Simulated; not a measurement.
# PtPdSbNd2, RPBE: a self-consistent calculation at fixed positions

Program: an electronic-structure code (development build), plane waves with its own PAW datasets. The cell is a crystal's, with a point defect. It was generated, and needn't be a real material.

## Input

Lengths are in Å, energies in eV and positions fractional. Keys for the starting density, mixing and convergence are left out.

```yaml
crystal:
  lattice:
    - [-2.272451, 3.006711, 4.630636]
    - [4.621735, 0.014629, 0.02868]
    - [2.291494, 2.991272, -4.611212]
  atoms:
    - { symbol: Pt, position: [0.726032, 0.557625, 0.703437] }
    - { symbol: Pd, position: [0.296954, 0.490324, 0.261358], spin: 1, spin_axis: [0.3848, 0.50231, -0.77434] }
    - { symbol: Sb, position: [0.979441, 0.027003, 0.981921] }
    - { symbol: Nd, position: [0.741647, 0.265837, 0.239046], spin: -3, spin_axis: [0.3848, 0.50231, -0.77434] }
    - { symbol: Nd, position: [0.224065, 0.779282, 0.642746], spin: 3, spin_axis: [0.3848, 0.50231, -0.77434] }
kpoints:
  mp_grid: { grid: [4, 4, 4], shift: [0.0, 0.5, 0.5] }
magnetization:
  noncollinear: true
  spin_orbit: false
scf:
  occupations: { method: fermi_dirac }
hamiltonian:
  pseudopotentials: { kind: paw }
  xc: rpbe
basis:
  ecutwfc: 420
```

## Result

- Free energy: -40697.2329 eV per cell, -8139.4466 eV per atom (its zero depends on the PAW datasets)
- Energy extrapolated to zero smearing: -40697.0767 eV per cell
- Valence electrons: 79
- k-points at the start of the run: 32
- Spin: spinor wavefunctions
- Total spin moment of the cell: about (2.8, 3.7, -5.7) μB

Electrons near each atom are the smooth valence density's integral over a sphere (radii in Å: Pt 1.40, Pd 1.40, Sb 1.40, Nd 1.40). The spheres may overlap, only waves up to 11 Å⁻¹ are summed, and the values aren't ionic charges. The spin moments are the program's own, under a smooth weight round each atom that overlaps its neighbours', so an atom can show some of a neighbour's spin and they needn't add up to the total.

| Atom | Electrons | Spin moment (x, y, z), μB |
|---|---|---|
| Pt 1 | 17.01 | -0.02, -0.02, 0.03 |
| Pd 2 | 17.29 | -0.01, -0.02, 0.03 |
| Sb 3 | 13.17 | -0.01, -0.01, 0.02 |
| Nd 4 | 11.58 | 1.23, 1.61, -2.48 |
| Nd 5 | 11.56 | 1.24, 1.62, -2.49 |

Long-wave Fourier components of the smooth valence density, as its integral over the cell times exp(-iG·r), in electrons:

| h k l | d, Å | Re | Im |
|---|---|---|---|
| 1 0 0 | 5.051 | 6.50 | 1.84 |
| 0 0 1 | 5.021 | 0.89 | -1.84 |
| 1 0 -1 | 4.635 | 22.3 | -0.19 |
| 0 1 0 | 4.157 | -15.4 | 2.03 |
| 1 -1 -1 | 4.116 | -12.5 | 2.59 |
| 0 1 1 | 3.672 | -5.83 | -3.58 |
| 1 -1 0 | 3.650 | 5.07 | 0.42 |
| 1 0 1 | 2.999 | -1.03 | 7.39 |
| 1 1 0 | 2.898 | 21.6 | 0.00 |
| 0 1 -1 | 2.876 | 26.3 | -11.0 |
| 2 -1 -1 | 2.859 | 30.2 | 2.17 |
| 1 -1 -2 | 2.859 | 16.4 | -5.14 |
| 2 0 -1 | 2.754 | 4.81 | 1.38 |
| 1 0 -2 | 2.740 | 10.4 | -2.73 |

This state isn't known to be the ground state. An open f shell has many self-consistent states, and a run often ends in a higher one.
